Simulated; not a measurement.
# Pb3V2O8, BLYP: a self-consistent calculation at fixed positions

Program: an electronic-structure code (development build), plane waves with its own PAW datasets. The cell matches entry 1008163 of the Crystallography Open Database, at 0.973 times its volume per atom.

## Input

Lengths are in Å, energies in eV and positions fractional. Keys for the starting density, mixing and convergence are left out.

```yaml
crystal:
  lattice:
    - [-7.39197624, 0.0, 0.0]
    - [-2.07590672, -3.06727379, 4.14008141]
    - [-2.07590672, 3.06727379, 4.14008141]
  atoms:
    - { symbol: Pb, position: [0.0, 0.0, 0.0] }
    - { symbol: Pb, position: [0.613, 0.73, 0.832] }
    - { symbol: Pb, position: [0.387, 0.168, 0.27] }
    - { symbol: V, position: [0.79, 0.385, 0.433] }
    - { symbol: V, position: [0.21, 0.567, 0.615] }
    - { symbol: O, position: [0.748, 0.748, 0.366] }
    - { symbol: O, position: [0.252, 0.634, 0.252] }
    - { symbol: O, position: [0.73, 0.315, 0.721] }
    - { symbol: O, position: [0.27, 0.279, 0.685] }
    - { symbol: O, position: [0.693, 0.34, 0.242] }
    - { symbol: O, position: [0.307, 0.758, 0.66] }
    - { symbol: O, position: [0.959, 0.753, 0.721] }
    - { symbol: O, position: [0.041, 0.279, 0.247] }
kpoints:
  mp_grid: { grid: [3, 4, 4], shift: [0.0, 0.0, 0.0] }
magnetization:
  spin_polarized: false
scf:
  occupations: { method: tetrahedron }
  lower_state_search: "off"
hamiltonian:
  pseudopotentials: { kind: paw }
  xc: blyp
basis:
  ecutwfc: 420
```

## Result

- Free energy: -46196.0644 eV per cell, -3553.5434 eV per atom (its zero depends on the PAW datasets)
- Valence electrons: 116
- k-points at the start of the run: 17
- Spin: not polarised

Electrons near each atom are the smooth valence density's integral over a sphere (radii in Å: Pb 1.40, V 1.40, O 0.95). The spheres may overlap, only waves up to 11 Å⁻¹ are summed, and the values aren't ionic charges.

| Atom | Electrons |
|---|---|
| Pb 1 | 11.79 |
| Pb 2 | 11.86 |
| Pb 3 | 11.86 |
| V 4 | 16.22 |
| V 5 | 16.22 |
| O 6 | 5.66 |
| O 7 | 5.66 |
| O 8 | 6.20 |
| O 9 | 6.20 |
| O 10 | 5.82 |
| O 11 | 5.82 |
| O 12 | 5.68 |
| O 13 | 5.68 |

Long-wave Fourier components of the smooth valence density, as its integral over the cell times exp(-iG·r), in electrons:

| h k l | d, Å | Re | Im |
|---|---|---|---|
| 1 0 0 | 6.608 | 5.17 | 0.00 |
| 0 0 1 | 4.929 | -13.4 | 1.02 |
| 0 1 0 | 4.929 | -13.4 | -1.02 |
| 1 0 1 | 4.580 | 6.72 | 3.46 |
| 1 1 0 | 4.580 | 6.72 | -3.46 |
| 1 1 1 | 4.542 | -0.09 | 0.00 |
| 0 1 1 | 4.140 | -1.49 | 0.00 |
| 1 0 -1 | 3.526 | -0.60 | 1.76 |
| 1 -1 0 | 3.526 | -0.60 | -1.76 |
| 2 1 1 | 3.442 | -17.3 | 0.00 |
| 2 0 0 | 3.304 | -22.2 | 0.00 |
| 2 0 1 | 3.162 | 36.2 | -9.73 |
| 2 1 0 | 3.162 | 36.2 | 9.73 |
| 0 1 -1 | 3.067 | 38.0 | 5.67 |

This state isn't known to be the ground state.
